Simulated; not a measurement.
# TiMgBa2O6, PBEsol: a self-consistent calculation at fixed positions

Program: an electronic-structure code (development build), plane waves with its own PAW datasets. The cell is a known structure type with other elements put in, then strained and with its atoms displaced. It was generated, and needn't be a real material.

## Input

Lengths are in Å, energies in eV and positions fractional. Keys for the starting density, mixing and convergence are left out.

```yaml
crystal:
  lattice:
    - [-0.016883, 4.286449, 4.124891]
    - [4.235325, -0.021033, 4.129041]
    - [4.135563, 4.190837, 0.078729]
  atoms:
    - { symbol: Ti, position: [0.999609, 0.994806, 0.006737], spin: 1.0 }
    - { symbol: Mg, position: [0.484246, 0.50993, 0.506161] }
    - { symbol: Ba, position: [0.240245, 0.245246, 0.276317] }
    - { symbol: Ba, position: [0.763118, 0.739378, 0.758354] }
    - { symbol: O, position: [0.785105, 0.229378, 0.218802] }
    - { symbol: O, position: [0.218498, 0.772008, 0.229004] }
    - { symbol: O, position: [0.24829, 0.75411, 0.763754] }
    - { symbol: O, position: [0.763394, 0.225806, 0.771802] }
    - { symbol: O, position: [0.236771, 0.218729, 0.776285] }
    - { symbol: O, position: [0.784284, 0.743847, 0.232891] }
kpoints:
  mp_grid: { grid: [4, 4, 4], shift: [0.0, 0.0, 0.5] }
magnetization:
  spin_polarized: true
  magnetic_field: -152.81
scf:
  occupations: { method: gaussian, width: 0.0177 }
hamiltonian:
  pseudopotentials: { kind: paw }
  xc: pbesol
basis:
  ecutwfc: 420
```

## Result

- Free energy: -19486.1518 eV per cell, -1948.6152 eV per atom (its zero depends on the PAW datasets)
- Energy extrapolated to zero smearing: -19486.1515 eV per cell
- Valence electrons: 78
- k-points at the start of the run: 32
- Spin: collinear
- Total spin moment of the cell: about -2.0 μB

Electrons near each atom are the smooth valence density's integral over a sphere (radii in Å: Ti 1.40, Mg 1.40, Ba 1.40, O 0.95). The spheres may overlap, only waves up to 11 Å⁻¹ are summed, and the values aren't ionic charges. The spin moments are the program's own, from other spheres that don't overlap.

| Atom | Electrons | Spin moment, μB |
|---|---|---|
| Ti 1 | 12.39 | 0.05 |
| Mg 2 | 9.11 | 0.00 |
| Ba 3 | 7.35 | 0.00 |
| Ba 4 | 7.35 | 0.00 |
| O 5 | 5.58 | -0.29 |
| O 6 | 5.60 | -0.26 |
| O 7 | 5.56 | -0.34 |
| O 8 | 5.54 | -0.35 |
| O 9 | 5.59 | -0.30 |
| O 10 | 5.58 | -0.31 |

Long-wave Fourier components of the smooth valence density, as its integral over the cell times exp(-iG·r), in electrons:

| h k l | d, Å | Re | Im |
|---|---|---|---|
| 0 1 0 | 4.868 | 4.16 | 0.99 |
| 1 0 0 | 4.860 | 6.46 | -0.97 |
| 1 1 1 | 4.838 | 4.67 | 0.09 |
| 0 0 1 | 4.716 | 4.81 | 0.06 |
| 1 0 1 | 4.247 | 16.8 | -0.64 |
| 0 1 1 | 4.192 | 16.6 | -0.36 |
| 1 1 0 | 4.087 | 16.7 | -0.22 |
| 1 -1 0 | 3.026 | 12.6 | -0.18 |
| 2 1 1 | 2.972 | 12.5 | -1.48 |
| 1 2 1 | 2.957 | 12.2 | -1.55 |
| 1 1 2 | 2.943 | 12.3 | -2.90 |
| 0 1 -1 | 2.918 | 12.2 | 0.02 |
| 1 0 -1 | 2.897 | 12.2 | 4.11 |
| 2 0 1 | 2.577 | -1.88 | -1.87 |

This state isn't known to be the ground state.
